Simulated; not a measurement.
# SeSc, PBE: a self-consistent calculation at fixed positions

Program: an electronic-structure code (development build), plane waves with its own PAW datasets. The cell matches entry 1537916 of the Crystallography Open Database, at 1.041 times its volume per atom.

## Input

Lengths are in Å, energies in eV and positions fractional. Keys for the starting density, mixing and convergence are left out.

```yaml
crystal:
  lattice:
    - [0.0, 2.755016, 2.755016]
    - [2.755016, 0.0, 2.755016]
    - [2.755016, 2.755016, 0.0]
  atoms:
    - { symbol: Se, position: [0.5, 0.5, 0.5] }
    - { symbol: Sc, position: [0.0, 0.0, 0.0] }
kpoints:
  mp_grid: { grid: [6, 6, 6], shift: [0.0, 0.0, 0.0] }
magnetization:
  spin_polarized: false
scf:
  occupations: { method: methfessel_paxton, width: 0.2474 }
  lower_state_search: "off"
hamiltonian:
  pseudopotentials: { kind: paw }
  xc: pbe
basis:
  ecutwfc: 420
```

## Result

- Free energy: -7608.0822 eV per cell, -3804.0411 eV per atom (its zero depends on the PAW datasets)
- Energy extrapolated to zero smearing: -7608.0823 eV per cell
- Valence electrons: 27
- k-points at the start of the run: 16
- Spin: not polarised

Electrons near each atom are the smooth valence density's integral over a sphere (radii in Å: Se 1.40, Sc 1.40). The spheres may overlap, only waves up to 11 Å⁻¹ are summed, and the values aren't ionic charges.

| Atom | Electrons |
|---|---|
| Se 1 | 15.23 |
| Sc 2 | 9.54 |

Long-wave Fourier components of the smooth valence density, as its integral over the cell times exp(-iG·r), in electrons:

| h k l | d, Å | Re | Im |
|---|---|---|---|
| 0 0 1 | 3.181 | -4.70 | 0.00 |
| 0 1 0 | 3.181 | -4.70 | 0.00 |
| 1 0 0 | 3.181 | -4.70 | 0.00 |
| 1 1 1 | 3.181 | -4.70 | 0.00 |
| 0 1 1 | 2.755 | 16.1 | 0.00 |
| 1 0 1 | 2.755 | 16.1 | 0.00 |
| 1 1 0 | 2.755 | 16.1 | 0.00 |
| 0 1 -1 | 1.948 | 11.5 | 0.00 |
| 1 0 -1 | 1.948 | 11.5 | 0.00 |
| 1 1 2 | 1.948 | 11.5 | 0.00 |
| 1 2 1 | 1.948 | 11.5 | 0.00 |
| 1 -1 0 | 1.948 | 11.5 | 0.00 |
| 2 1 1 | 1.948 | 11.5 | 0.00 |
| 0 1 2 | 1.661 | -3.29 | 0.00 |

This state isn't known to be the ground state.
